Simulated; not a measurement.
# P4, HSE06: a self-consistent calculation at fixed positions

Program: an electronic-structure code (development build), plane waves with its own PAW datasets. The cell matches entry 1010325 of the Crystallography Open Database, at 1.031 times its volume per atom.

## Input

Lengths are in Å, energies in eV and positions fractional. Keys for the starting density, mixing and convergence are left out.

```yaml
crystal:
  lattice:
    - [-3.344325, 0.0, 0.0]
    - [0.0, -4.42542, 0.0]
    - [1.672162, 0.0, 5.304442]
  atoms:
    - { symbol: P, position: [0.098, 0.91, 0.196] }
    - { symbol: P, position: [0.598, 0.59, 0.196] }
    - { symbol: P, position: [0.902, 0.09, 0.804] }
    - { symbol: P, position: [0.402, 0.41, 0.804] }
kpoints:
  mp_grid: { grid: [4, 3, 2], shift: [0, 0, 0] }
magnetization:
  spin_polarized: false
scf:
  occupations: { method: gaussian, width: 0.0196 }
hamiltonian:
  pseudopotentials: { kind: paw }
  xc: hse06
basis:
  ecutwfc: 420
```

## Result

The hybrid ran on the mesh above. Its free energy and density were then corrected to a 6×4×4 mesh, by adding the change that a PBE run showed between the two meshes.

- Free energy: -3024.4430 eV per cell, -756.1108 eV per atom (its zero depends on the PAW datasets)
- Valence electrons: 20
- k-points at the start of the run: 12
- Spin: not polarised

Electrons near each atom are the smooth valence density's integral over a sphere (radii in Å: P 1.39). The spheres may overlap, only waves up to 11 Å⁻¹ are summed, and the values aren't ionic charges.

| Atom | Electrons |
|---|---|
| P 1 | 4.81 |
| P 2 | 4.81 |
| P 3 | 4.81 |
| P 4 | 4.81 |

Long-wave Fourier components of the smooth valence density, as its integral over the cell times exp(-iG·r), in electrons:

| h k l | d, Å | Re | Im |
|---|---|---|---|
| 0 0 1 | 5.304 | 4.60 | 0.00 |
| 0 1 1 | 3.398 | 4.34 | 0.00 |
| 0 1 -1 | 3.398 | -4.34 | 0.00 |
| 0 0 2 | 2.652 | -3.84 | 0.00 |
| 1 1 0 | 2.588 | 3.40 | 0.00 |
| 1 1 -1 | 2.588 | 3.40 | 0.00 |
| 1 -1 0 | 2.588 | 3.40 | 0.00 |
| 1 -1 -1 | 2.588 | 3.40 | 0.00 |
| 0 1 2 | 2.275 | 1.20 | 0.00 |
| 0 1 -2 | 2.275 | -1.20 | 0.00 |
| 0 2 0 | 2.213 | 1.07 | 0.00 |
| 1 1 1 | 2.130 | -0.55 | 0.00 |
| 1 1 -2 | 2.130 | -0.55 | 0.00 |
| 1 -1 1 | 2.130 | -0.55 | 0.00 |

This state isn't known to be the ground state.
